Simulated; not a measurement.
# Tm2S4Na2, a composed functional +U: a self-consistent calculation at fixed positions

Program: an electronic-structure code (development build), plane waves with its own PAW datasets. The cell is strained, with displaced atoms. It was generated, and needn't be a real material.

## Input

Lengths are in Å, energies in eV and positions fractional. Keys for the starting density, mixing and convergence are left out.

```yaml
crystal:
  lattice:
    - [5.764517, 3.249035, 0.022179]
    - [-1.933866, 3.270444, 0.029536]
    - [-1.933876, 1.147526, 6.50597]
  atoms:
    - { symbol: Tm, position: [0.988666, 0.029557, 0.004975] }
    - { symbol: Tm, position: [0.526356, 0.531684, 0.999097] }
    - { symbol: S, position: [0.124485, 0.67232, 0.774915] }
    - { symbol: S, position: [0.636616, 0.125084, 0.751393] }
    - { symbol: S, position: [0.401384, 0.89042, 0.239891] }
    - { symbol: S, position: [0.877844, 0.412069, 0.255463] }
    - { symbol: Na, position: [0.235439, 0.255596, 0.491299] }
    - { symbol: Na, position: [0.727283, 0.716469, 0.531664] }
kpoints:
  mp_grid: { grid: [3, 5, 3], shift: [0.0, 0.5, 0.0] }
magnetization:
  spin_polarized: false
scf:
  occupations: { method: gaussian, width: 0.013 }
hamiltonian:
  pseudopotentials: { kind: paw }
  xc: { exchange: r2scan, correlation: pbe }
  hubbard:
    projectors: all-electron-ortho-atomic
    sites: [{ species: Tm, l: f, u_eff: 3.61 }]
total_charge: -1
basis:
  ecutwfc: 500
```

## Result

- Free energy: -32445.3344 eV per cell, -4055.6668 eV per atom (its zero depends on the PAW datasets)
- Energy extrapolated to zero smearing: -32445.3332 eV per cell
- Valence electrons: 89
- k-points at the start of the run: 23
- Spin: not polarised

Electrons near each atom are the smooth valence density's integral over a sphere (radii in Å: Tm 1.40, S 1.32, Na 1.40). The spheres may overlap, only waves up to 11 Å⁻¹ are summed, and the values aren't ionic charges.

| Atom | Electrons |
|---|---|
| Tm 1 | 20.96 |
| Tm 2 | 20.97 |
| S 3 | 5.54 |
| S 4 | 5.63 |
| S 5 | 5.53 |
| S 6 | 5.58 |
| Na 7 | 8.38 |
| Na 8 | 8.52 |

Eigenvalues of the Hubbard occupation matrices (for one spin):

- Tm 1 4f: 0.27 1.00 1.00 1.00 1.00 1.00 1.00
- Tm 2 4f: 0.27 1.00 1.00 1.00 1.00 1.00 1.00

Long-wave Fourier components of the smooth valence density, as its integral over the cell times exp(-iG·r), in electrons:

| h k l | d, Å | Re | Im |
|---|---|---|---|
| 1 0 0 | 6.530 | -0.38 | 5.69 |
| 0 0 1 | 6.494 | 26.2 | 0.57 |
| 1 0 -1 | 5.026 | 2.39 | 4.28 |
| 1 0 1 | 4.274 | -0.94 | 3.56 |
| 0 1 1 | 3.661 | -0.30 | 1.49 |
| 0 1 0 | 3.630 | -1.12 | 1.13 |
| 1 -1 -1 | 3.282 | 17.8 | 3.56 |
| 2 0 0 | 3.265 | 19.3 | -6.37 |
| 0 0 2 | 3.247 | 33.8 | -1.92 |
| 1 1 0 | 3.211 | 17.8 | -10.4 |
| 1 -1 0 | 3.136 | 33.7 | 3.96 |
| 2 0 -1 | 3.126 | 32.4 | 2.57 |
| 1 0 -2 | 3.114 | -3.55 | 2.41 |
| 1 1 1 | 3.111 | 33.2 | -3.28 |

This state isn't known to be the ground state.
